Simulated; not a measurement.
# CrAs, PBE +U: a self-consistent calculation at fixed positions

Program: an electronic-structure code (development build), plane waves with its own PAW datasets. The cell is a known structure type with other elements put in, at an estimated volume. It was generated, and needn't be a real material.

## Input

Lengths are in Å, energies in eV and positions fractional. Keys for the starting density, mixing and convergence are left out.

```yaml
crystal:
  lattice:
    - [0.0, 2.60081021, 2.60081021]
    - [2.60081021, 0.0, 2.60081021]
    - [2.60081021, 2.60081021, 0.0]
  atoms:
    - { symbol: Cr, position: [0.0, 0.0, 0.0], spin: 3.0 }
    - { symbol: As, position: [0.5, 0.5, 0.5] }
kpoints:
  mp_grid: { grid: [6, 6, 6], shift: [0.0, 0.0, 0.0] }
magnetization:
  spin_polarized: true
scf:
  occupations: { method: gaussian, width: 0.0154 }
hamiltonian:
  pseudopotentials: { kind: paw }
  xc: pbe
  hubbard:
    projectors: all-electron-ortho-atomic
    sites: [{ species: Cr, l: d, u_eff: 1.67 }]
basis:
  ecutwfc: 420
```

## Result

- Free energy: -8232.8480 eV per cell, -4116.4240 eV per atom (its zero depends on the PAW datasets)
- Energy extrapolated to zero smearing: -8232.8479 eV per cell
- Valence electrons: 29
- k-points at the start of the run: 16
- Spin: collinear
- Total spin moment of the cell: about 3.1 μB

Electrons near each atom are the smooth valence density's integral over a sphere (radii in Å: Cr 1.40, As 1.40). The spheres may overlap, only waves up to 11 Å⁻¹ are summed, and the values aren't ionic charges. The spin moments are the program's own, from other spheres that don't overlap.

| Atom | Electrons | Spin moment, μB |
|---|---|---|
| Cr 1 | 13.20 | 3.15 |
| As 2 | 14.21 | -0.25 |

Eigenvalues of the Hubbard occupation matrices (spin up; spin down):

- Cr 1 3d: 0.65 0.65 0.97 0.97 0.97; 0.07 0.07 0.07 0.26 0.26

Long-wave Fourier components of the smooth valence density, as the integral over the cell of the density times exp(-iG·r), in electrons:

| h k l | d, Å | Re | Im |
|---|---|---|---|
| 0 0 1 | 3.003 | -0.70 | 0.00 |
| 0 1 0 | 3.003 | -0.70 | 0.00 |
| 1 0 0 | 3.003 | -0.70 | 0.00 |
| 1 1 1 | 3.003 | -0.70 | 0.00 |
| 0 1 1 | 2.601 | 17.5 | 0.00 |
| 1 0 1 | 2.601 | 17.5 | 0.00 |
| 1 1 0 | 2.601 | 17.5 | 0.00 |
| 1 2 1 | 1.839 | 12.6 | 0.00 |
| 2 1 1 | 1.839 | 12.6 | 0.00 |
| 0 1 -1 | 1.839 | 12.6 | 0.00 |
| 1 0 -1 | 1.839 | 12.6 | 0.00 |
| 1 1 2 | 1.839 | 12.6 | 0.00 |
| 1 -1 0 | 1.839 | 12.6 | 0.00 |
| 0 1 2 | 1.568 | -0.49 | 0.00 |

This state isn't known to be the ground state.
